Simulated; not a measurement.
# Ge16Li8Ca8, a composed functional: a self-consistent calculation at fixed positions

Program: an electronic-structure code (development build), plane waves with its own PAW datasets. The cell is disordered. It was generated, and needn't be a real material.

## Input

Lengths are in Å, energies in eV and positions fractional. Keys for the starting density, mixing and convergence are left out.

```yaml
crystal:
  lattice:
    - [9.328349, 0.871605, 2.018357]
    - [-0.519222, 9.707979, 1.586146]
    - [0.322954, -0.244148, 7.755589]
  atoms:
    - { symbol: Ge, position: [0.575718, 0.701814, 0.478452] }
    - { symbol: Ge, position: [0.08281, 0.679483, 0.367407] }
    - { symbol: Ge, position: [0.933162, 0.694923, 0.920584] }
    - { symbol: Ge, position: [0.35753, 0.384086, 0.585142] }
    - { symbol: Ge, position: [0.062132, 0.526307, 0.1241] }
    - { symbol: Ge, position: [0.805336, 0.529849, 0.780157] }
    - { symbol: Ge, position: [0.747342, 0.890405, 0.271463] }
    - { symbol: Ge, position: [0.60574, 0.846128, 0.038711] }
    - { symbol: Li, position: [0.474333, 0.614272, 0.223473] }
    - { symbol: Li, position: [0.871826, 0.291148, 0.32598] }
    - { symbol: Li, position: [0.59785, 0.453881, 0.648537] }
    - { symbol: Li, position: [0.344682, 0.356688, 0.251902] }
    - { symbol: Li, position: [0.599388, 0.373324, 0.329674] }
    - { symbol: Li, position: [0.946005, 0.348132, 0.96544] }
    - { symbol: Li, position: [0.03172, 0.888645, 0.14326] }
    - { symbol: Li, position: [0.541466, 0.677592, 0.831066] }
    - { symbol: Ge, position: [0.38671, 0.009189, 0.940867] }
    - { symbol: Ge, position: [0.405719, 0.135844, 0.499986] }
    - { symbol: Ge, position: [0.682601, 0.097657, 0.456942] }
    - { symbol: Ge, position: [0.703338, 0.890117, 0.693412] }
    - { symbol: Ge, position: [0.826752, 0.572025, 0.431057] }
    - { symbol: Ge, position: [0.573477, 0.429316, 0.996504] }
    - { symbol: Ge, position: [0.278279, 0.768092, 0.984721] }
    - { symbol: Ge, position: [0.856631, 0.952724, 0.930533] }
    - { symbol: Ca, position: [0.141049, 0.124219, 0.791394] }
    - { symbol: Ca, position: [0.015994, 0.924829, 0.557848] }
    - { symbol: Ca, position: [0.576255, 0.133476, 0.127479] }
    - { symbol: Ca, position: [0.789529, 0.212006, 0.729411] }
    - { symbol: Ca, position: [0.156383, 0.143018, 0.206615] }
    - { symbol: Ca, position: [0.219607, 0.652735, 0.676307] }
    - { symbol: Ca, position: [0.359833, 0.887676, 0.345683] }
    - { symbol: Ca, position: [0.066791, 0.394556, 0.524178] }
kpoints:
  mp_grid: { grid: [2, 2, 3], shift: [0.5, 0.5, 0.0] }
magnetization:
  spin_polarized: false
scf:
  occupations: { method: fermi_dirac }
  lower_state_search: "off"
hamiltonian:
  pseudopotentials: { kind: paw }
  xc: { exchange: { b88: 0.8, rpbe: 0.2 }, correlation: vwn5 }
basis:
  ecutwfc: 420
```

## Result

- Free energy: -85850.7723 eV per cell, -2682.8366 eV per atom (its zero depends on the PAW datasets)
- Energy extrapolated to zero smearing: -85850.4975 eV per cell
- Valence electrons: 328
- k-points at the start of the run: 6
- Spin: not polarised

Electrons near each atom are the smooth valence density's integral over a sphere (radii in Å: Ge 1.40, Li 1.40, Ca 1.40). The spheres may overlap, only waves up to 11 Å⁻¹ are summed, and the values aren't ionic charges.

| Atom | Electrons |
|---|---|
| Ge 1 | 12.94 |
| Ge 2 | 13.00 |
| Ge 3 | 12.91 |
| Ge 4 | 12.94 |
| Ge 5 | 12.82 |
| Ge 6 | 12.97 |
| Ge 7 | 12.98 |
| Ge 8 | 13.05 |
| Li 9 | 2.67 |
| Li 10 | 2.69 |
| Li 11 | 2.88 |
| Li 12 | 2.70 |
| Li 13 | 2.71 |
| Li 14 | 2.66 |
| Li 15 | 2.82 |
| Li 16 | 2.87 |
| Ge 17 | 12.89 |
| Ge 18 | 12.97 |
| Ge 19 | 13.04 |
| Ge 20 | 12.89 |
| Ge 21 | 12.89 |
| Ge 22 | 12.98 |
| Ge 23 | 12.81 |
| Ge 24 | 13.11 |
| Ca 25 | 8.51 |
| Ca 26 | 8.56 |
| Ca 27 | 8.61 |
| Ca 28 | 8.53 |
| Ca 29 | 8.49 |
| Ca 30 | 8.49 |
| Ca 31 | 8.57 |
| Ca 32 | 8.59 |

Long-wave Fourier components of the smooth valence density, as its integral over the cell times exp(-iG·r), in electrons:

| h k l | d, Å | Re | Im |
|---|---|---|---|
| 0 1 0 | 9.761 | 14.4 | 38.8 |
| 1 0 0 | 9.276 | -6.60 | 28.6 |
| 0 0 1 | 7.475 | -5.20 | 4.68 |
| 1 1 0 | 6.871 | -41.5 | 24.5 |
| 1 0 1 | 6.658 | -6.55 | 5.85 |
| 1 -1 0 | 6.587 | -11.7 | -9.44 |
| 0 1 1 | 6.290 | 19.6 | 14.3 |
| 1 1 1 | 5.871 | 19.7 | 2.61 |
| 0 1 -1 | 5.634 | 7.75 | 23.8 |
| 1 0 -1 | 5.236 | 13.9 | -4.66 |
| 1 -1 1 | 5.192 | -5.67 | 11.2 |
| 0 2 0 | 4.881 | 18.5 | -5.41 |
| 1 -1 -1 | 4.725 | -12.1 | -23.9 |
| 2 0 0 | 4.638 | -9.97 | -7.78 |

This state isn't known to be the ground state.
